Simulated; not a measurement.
# I2O6Li2, PBE: a self-consistent calculation at fixed positions

Program: an electronic-structure code (development build), plane waves with its own PAW datasets. The cell is a crystal's, with a point defect. It was generated, and needn't be a real material.

## Input

Lengths are in Å, energies in eV and positions fractional. Keys for the starting density, mixing and convergence are left out.

```yaml
crystal:
  lattice:
    - [2.620588, 4.804652, 0.032935]
    - [-2.92726, 4.98171, -0.065001]
    - [0.092454, -0.017477, 5.263893]
  atoms:
    - { symbol: I, position: [0.345404, 0.324938, 0.245341] }
    - { symbol: O, position: [0.667541, 0.652969, 0.753252] }
    - { symbol: O, position: [0.35875, 0.693978, 0.995232] }
    - { symbol: I, position: [0.345754, 0.984065, 0.508585] }
    - { symbol: O, position: [0.993246, 0.322938, 0.971849] }
    - { symbol: O, position: [0.697768, 0.282202, 0.522581] }
    - { symbol: O, position: [0.63082, 0.018132, 0.034077] }
    - { symbol: O, position: [0.003809, 0.665223, 0.524619] }
    - { symbol: Li, position: [0.016153, 0.977657, 0.260381] }
    - { symbol: Li, position: [0.989953, 0.975495, 0.755991] }
kpoints:
  mp_grid: { grid: [4, 4, 4], shift: [0.0, 0.5, 0.0] }
magnetization:
  spin_polarized: false
scf:
  occupations: { method: fermi_dirac }
  lower_state_search: "off"
hamiltonian:
  pseudopotentials: { kind: paw }
  xc: pbe
basis:
  ecutwfc: 420
```

## Result

- Free energy: -18820.6026 eV per cell, -1882.0603 eV per atom (its zero depends on the PAW datasets)
- Energy extrapolated to zero smearing: -18820.4561 eV per cell
- Valence electrons: 76
- k-points at the start of the run: 32
- Spin: not polarised

Electrons near each atom are the smooth valence density's integral over a sphere (radii in Å: I 1.40, O 0.95, Li 1.40). The spheres may overlap, only waves up to 11 Å⁻¹ are summed, and the values aren't ionic charges.

| Atom | Electrons |
|---|---|
| I 1 | 15.07 |
| O 2 | 5.15 |
| O 3 | 5.30 |
| I 4 | 15.20 |
| O 5 | 5.29 |
| O 6 | 5.37 |
| O 7 | 5.53 |
| O 8 | 5.37 |
| Li 9 | 3.17 |
| Li 10 | 3.15 |

Long-wave Fourier components of the smooth valence density, as the integral over the cell of the density times exp(-iG·r), in electrons:

| h k l | d, Å | Re | Im |
|---|---|---|---|
| 0 0 1 | 5.261 | -8.01 | -5.95 |
| 0 1 0 | 4.953 | 6.28 | -6.60 |
| 1 1 0 | 4.886 | -8.08 | -1.24 |
| 1 0 0 | 4.692 | -10.9 | -12.2 |
| 0 1 -1 | 3.669 | 6.11 | -2.07 |
| 1 1 -1 | 3.589 | -12.5 | -0.51 |
| 1 1 1 | 3.571 | 17.5 | 7.10 |
| 1 0 1 | 3.550 | -11.5 | 10.4 |
| 0 1 1 | 3.547 | -20.4 | -0.03 |
| 1 0 -1 | 3.455 | 13.8 | -0.94 |
| 1 2 0 | 2.888 | 5.84 | -3.76 |
| 1 -1 0 | 2.768 | -2.44 | -5.14 |
| 2 1 0 | 2.733 | 2.85 | 5.32 |
| 0 0 2 | 2.631 | 11.6 | -3.27 |

This state isn't known to be the ground state.
